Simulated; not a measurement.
# Li8Cu4Br4, a composed functional: a self-consistent calculation at fixed positions

Program: an electronic-structure code (development build), plane waves with its own PAW datasets. The cell is a known structure type with other elements put in, then strained and with its atoms displaced. It was generated, and needn't be a real material.

## Input

Lengths are in Å, energies in eV and positions fractional. Keys for the starting density, mixing and convergence are left out.

```yaml
crystal:
  lattice:
    - [6.272019, 0.056774, 0.053335]
    - [0.0661, 6.94708, 0.018695]
    - [0.057225, 0.01722, 6.800703]
  atoms:
    - { symbol: Li, position: [0.383592, 0.346893, 0.0503] }
    - { symbol: Li, position: [0.186721, 0.101821, 0.608574] }
    - { symbol: Li, position: [0.113674, 0.653997, 0.545366] }
    - { symbol: Li, position: [0.316817, 0.900413, 0.103813] }
    - { symbol: Li, position: [0.886859, 0.151737, 0.96197] }
    - { symbol: Li, position: [0.690918, 0.400259, 0.409038] }
    - { symbol: Li, position: [0.62178, 0.85209, 0.44894] }
    - { symbol: Li, position: [0.814553, 0.597238, 0.890246] }
    - { symbol: Cu, position: [0.212325, 0.62594, 0.898777] }
    - { symbol: Cu, position: [0.295974, 0.377399, 0.401041] }
    - { symbol: Cu, position: [0.714774, 0.878618, 0.098123] }
    - { symbol: Cu, position: [0.796477, 0.126425, 0.601166] }
    - { symbol: Br, position: [0.212336, 0.126999, 0.918889] }
    - { symbol: Br, position: [0.271705, 0.877938, 0.419646] }
    - { symbol: Br, position: [0.717497, 0.3772, 0.065493] }
    - { symbol: Br, position: [0.785053, 0.624929, 0.571685] }
kpoints:
  mp_grid: { grid: [3, 3, 3], shift: [0.0, 0.0, 0.5] }
magnetization:
  spin_polarized: false
scf:
  occupations: { method: gaussian, width: 0.0111 }
  lower_state_search: "off"
hamiltonian:
  pseudopotentials: { kind: paw }
  xc:
    exchange: { pbe: { weight: 1.0, kappa: 1.201, mu: 0.2239 } }
    correlation: pbe
basis:
  ecutwfc: 420
```

## Result

- Free energy: -39324.1795 eV per cell, -2457.7612 eV per atom (its zero depends on the PAW datasets)
- Energy extrapolated to zero smearing: -39324.1795 eV per cell
- Valence electrons: 128
- k-points at the start of the run: 14
- Spin: not polarised

Electrons near each atom are the smooth valence density's integral over a sphere (radii in Å: Li 1.40, Cu 1.40, Br 1.40). The spheres may overlap, only waves up to 11 Å⁻¹ are summed, and the values aren't ionic charges.

| Atom | Electrons |
|---|---|
| Li 1 | 3.58 |
| Li 2 | 3.56 |
| Li 3 | 3.72 |
| Li 4 | 3.44 |
| Li 5 | 3.84 |
| Li 6 | 3.43 |
| Li 7 | 3.52 |
| Li 8 | 3.55 |
| Cu 9 | 18.27 |
| Cu 10 | 18.27 |
| Cu 11 | 18.26 |
| Cu 12 | 18.27 |
| Br 13 | 6.38 |
| Br 14 | 6.35 |
| Br 15 | 6.38 |
| Br 16 | 6.41 |

Long-wave Fourier components of the smooth valence density, as its integral over the cell times exp(-iG·r), in electrons:

| h k l | d, Å | Re | Im |
|---|---|---|---|
| 0 1 0 | 6.946 | 0.08 | -0.31 |
| 0 0 1 | 6.800 | 0.04 | 0.75 |
| 1 0 0 | 6.271 | 1.14 | 0.10 |
| 0 1 1 | 4.871 | 1.13 | 22.9 |
| 0 1 -1 | 4.847 | 0.26 | 23.7 |
| 1 1 0 | 4.698 | 2.01 | 29.9 |
| 1 0 1 | 4.649 | -0.15 | 16.3 |
| 1 -1 0 | 4.612 | 1.13 | 29.3 |
| 1 0 -1 | 4.572 | -0.22 | -15.6 |
| 1 1 1 | 3.894 | -4.75 | 19.3 |
| 1 1 -1 | 3.837 | -7.20 | -18.8 |
| 1 -1 1 | 3.833 | -6.63 | -18.3 |
| 1 -1 -1 | 3.801 | -5.82 | 19.8 |
| 0 2 0 | 3.473 | 0.74 | -0.01 |

This state isn't known to be the ground state.
